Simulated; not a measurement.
# VO2Li, r2SCAN +U: a self-consistent calculation at fixed positions

Program: an electronic-structure code (development build), plane waves with its own PAW datasets. The cell is a slab in vacuum. It was generated, and needn't be a real material.

## Input

Lengths are in Å, energies in eV and positions fractional. Keys for the starting density, mixing and convergence are left out.

```yaml
crystal:
  lattice:
    - [4.918194, 0.0, 0.0]
    - [-0.952065, 5.175379, 0.0]
    - [0.0, 0.0, 10.711642]
  atoms:
    - { symbol: V, position: [0.646654, 0.457385, 0.049846] }
    - { symbol: O, position: [0.035568, 0.691052, 0.07374] }
    - { symbol: O, position: [0.325427, 0.254519, 0.005429] }
    - { symbol: Li, position: [0.420056, 0.953369, 0.120238] }
kpoints:
  mp_grid: { grid: [4, 4, 1], shift: [0.0, 0.0, 0.0] }
magnetization:
  spin_polarized: true
scf:
  occupations: { method: cold, width: 0.0241 }
hamiltonian:
  pseudopotentials: { kind: paw }
  xc: r2scan
  hubbard:
    projectors: all-electron-ortho-atomic
    sites: [{ species: V, l: d, u_eff: 4.29 }]
basis:
  ecutwfc: 500
```

## Result

- Free energy: -4253.9668 eV per cell, -1063.4917 eV per atom (its zero depends on the PAW datasets)
- Energy extrapolated to zero smearing: -4253.9668 eV per cell
- Valence electrons: 28
- k-points at the start of the run: 10
- Spin: collinear
- Total spin moment of the cell: about 2.0 μB

Electrons near each atom are the smooth valence density's integral over a sphere (radii in Å: V 1.40, O 0.95, Li 1.40). The spheres may overlap, only waves up to 11 Å⁻¹ are summed, and the values aren't ionic charges. The spin moments are the program's own, from other spheres that don't overlap.

| Atom | Electrons | Spin moment, μB |
|---|---|---|
| V 1 | 12.14 | 1.78 |
| O 2 | 5.41 | -0.73 |
| O 3 | 5.58 | -0.39 |
| Li 4 | 2.53 | 0.02 |

Eigenvalues of the Hubbard occupation matrices (spin up; spin down):

- V 1 3d: 0.15 0.22 0.73 0.97 1.00; 0.00 0.00 0.08 0.10 0.14

Long-wave Fourier components of the smooth valence density, as its integral over the cell times exp(-iG·r), in electrons:

| h k l | d, Å | Re | Im |
|---|---|---|---|
| 0 0 1 | 10.712 | 25.1 | -8.42 |
| 0 0 2 | 5.356 | 18.0 | -13.5 |
| 0 1 0 | 5.175 | -10.4 | -2.61 |
| 1 0 0 | 4.837 | -5.28 | 0.85 |
| 0 1 1 | 4.660 | -8.14 | -0.44 |
| 0 1 -1 | 4.660 | -11.5 | -5.76 |
| 1 0 1 | 4.408 | -3.85 | 1.63 |
| 1 0 -1 | 4.408 | -6.02 | 0.00 |
| 1 -1 0 | 3.904 | 3.51 | -16.0 |
| 0 1 2 | 3.722 | -5.78 | 0.69 |
| 0 1 -2 | 3.722 | -10.8 | -9.14 |
| 1 -1 1 | 3.668 | -0.94 | -13.2 |
| 1 -1 -1 | 3.668 | 8.96 | -15.9 |
| 1 0 2 | 3.590 | -1.94 | 1.96 |

This state isn't known to be the ground state.
